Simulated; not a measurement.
# Pb2Ti2O6, r2SCAN: a self-consistent calculation at fixed positions

Program: an electronic-structure code (development build), plane waves with its own PAW datasets. The cell matches entry 2107523 of the Crystallography Open Database, at 0.980 times its volume per atom.

## Input

Lengths are in Å, energies in eV and positions fractional. Keys for the starting density, mixing and convergence are left out.

```yaml
crystal:
  lattice:
    - [3.88495232, 3.88495232, 0.0]
    - [0.0, 3.88495232, 4.09609859]
    - [3.88495232, 0.0, 4.09609859]
  atoms:
    - { symbol: Pb, position: [0.0, 0.0, 0.0] }
    - { symbol: Pb, position: [0.5, 0.5, 0.5] }
    - { symbol: Ti, position: [0.23265, 0.26735, 0.26735] }
    - { symbol: Ti, position: [0.73265, 0.76735, 0.76735] }
    - { symbol: O, position: [0.449, 0.051, 0.051] }
    - { symbol: O, position: [0.949, 0.551, 0.551] }
    - { symbol: O, position: [0.4475, 0.5525, 0.0525] }
    - { symbol: O, position: [0.9475, 0.0525, 0.5525] }
    - { symbol: O, position: [0.4475, 0.0525, 0.5525] }
    - { symbol: O, position: [0.9475, 0.5525, 0.0525] }
kpoints:
  mp_grid: { grid: [4, 4, 4], shift: [0.0, 0.5, 0.5] }
magnetization:
  spin_polarized: true
scf:
  occupations: { method: methfessel_paxton, width: 0.1254 }
hamiltonian:
  pseudopotentials: { kind: paw }
  xc: r2scan
basis:
  ecutwfc: 500
```

## Result

- Free energy: -32271.7346 eV per cell, -3227.1735 eV per atom (its zero depends on the PAW datasets)
- Energy extrapolated to zero smearing: -32271.7346 eV per cell
- Valence electrons: 88
- k-points at the start of the run: 11
- Spin: collinear, with every site's spin moment under 0.01 μB

Electrons near each atom are the smooth valence density's integral over a sphere (radii in Å: Pb 1.40, Ti 1.40, O 0.95). The spheres may overlap, only waves up to 11 Å⁻¹ are summed, and the values aren't ionic charges.

| Atom | Electrons |
|---|---|
| Pb 1 | 11.83 |
| Pb 2 | 11.83 |
| Ti 3 | 12.07 |
| Ti 4 | 12.07 |
| O 5 | 5.74 |
| O 6 | 5.74 |
| O 7 | 5.76 |
| O 8 | 5.76 |
| O 9 | 5.76 |
| O 10 | 5.76 |

Long-wave Fourier components of the smooth valence density, as its integral over the cell times exp(-iG·r), in electrons:

| h k l | d, Å | Re | Im |
|---|---|---|---|
| 0 1 1 | 4.096 | -6.03 | 10.2 |
| 1 0 1 | 3.885 | -8.66 | 0.00 |
| 1 1 0 | 3.885 | -8.66 | 0.00 |
| 1 0 -1 | 2.819 | 20.3 | -2.22 |
| 1 1 2 | 2.819 | 20.3 | 2.22 |
| 1 2 1 | 2.819 | 20.3 | 2.22 |
| 1 -1 0 | 2.819 | 20.3 | -2.22 |
| 2 1 1 | 2.747 | 18.3 | 0.00 |
| 0 1 -1 | 2.747 | 18.3 | 0.00 |
| 2 0 0 | 2.281 | 16.9 | 10.8 |
| 2 2 2 | 2.281 | 16.9 | -10.8 |
| 0 0 2 | 2.281 | 16.9 | -10.8 |
| 0 2 0 | 2.281 | 16.9 | -10.8 |
| 0 2 2 | 2.048 | 22.7 | -22.5 |

This state isn't known to be the ground state.
